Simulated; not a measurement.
# O2RbSm, PBE: a self-consistent calculation at fixed positions

Program: an electronic-structure code (development build), plane waves with its own PAW datasets. The cell matches entry 1534330 of the Crystallography Open Database, at 1.041 times its volume per atom.

## Input

Lengths are in Å, energies in eV and positions fractional. Keys for the starting density, mixing and convergence are left out.

```yaml
crystal:
  lattice:
    - [1.821768, 3.155393, 0.0]
    - [-1.821768, 3.155393, 0.0]
    - [0.0, -2.103592, 6.60465]
  atoms:
    - { symbol: O, position: [0.22, 0.22, 0.66] }
    - { symbol: O, position: [0.78, 0.78, 0.34] }
    - { symbol: Rb, position: [0.0, 0.0, 0.0] }
    - { symbol: Sm, position: [0.5, 0.5, 0.5] }
kpoints:
  mp_grid: { grid: [6, 6, 3], shift: [0.0, 0.0, 0.5] }
magnetization:
  spin_polarized: false
scf:
  occupations: { method: fermi_dirac }
  lower_state_search: "off"
hamiltonian:
  pseudopotentials: { kind: paw }
  xc: pbe
basis:
  ecutwfc: 420
```

## Result

- Free energy: -12647.3031 eV per cell, -3161.8258 eV per atom (its zero depends on the PAW datasets)
- Energy extrapolated to zero smearing: -12646.9453 eV per cell
- Valence electrons: 37
- k-points at the start of the run: 34
- Spin: not polarised

Electrons near each atom are the smooth valence density's integral over a sphere (radii in Å: O 0.95, Rb 1.40, Sm 1.40). The spheres may overlap, only waves up to 11 Å⁻¹ are summed, and the values aren't ionic charges.

| Atom | Electrons |
|---|---|
| O 1 | 5.62 |
| O 2 | 5.62 |
| Rb 3 | 7.48 |
| Sm 4 | 13.81 |

Long-wave Fourier components of the smooth valence density, as the integral over the cell of the density times exp(-iG·r), in electrons:

| h k l | d, Å | Re | Im |
|---|---|---|---|
| 0 0 1 | 6.605 | -12.6 | 0.00 |
| 0 0 2 | 3.302 | 9.92 | 0.00 |
| 1 0 0 | 3.116 | -2.82 | 0.00 |
| 0 1 0 | 3.116 | -2.82 | 0.00 |
| 1 1 -1 | 3.116 | -2.82 | 0.00 |
| 1 0 -1 | 3.007 | 4.35 | 0.00 |
| 0 1 -1 | 3.007 | 4.35 | 0.00 |
| 1 1 0 | 3.007 | 4.35 | 0.00 |
| 1 0 1 | 2.661 | 17.3 | 0.00 |
| 1 1 -2 | 2.661 | 17.3 | 0.00 |
| 0 1 1 | 2.661 | 17.3 | 0.00 |
| 1 0 -2 | 2.469 | 2.29 | 0.00 |
| 0 1 -2 | 2.469 | 2.29 | 0.00 |
| 1 1 1 | 2.469 | 2.29 | 0.00 |

This state isn't known to be the ground state. Spin polarisation was switched off, and a magnetic state may lie much lower.
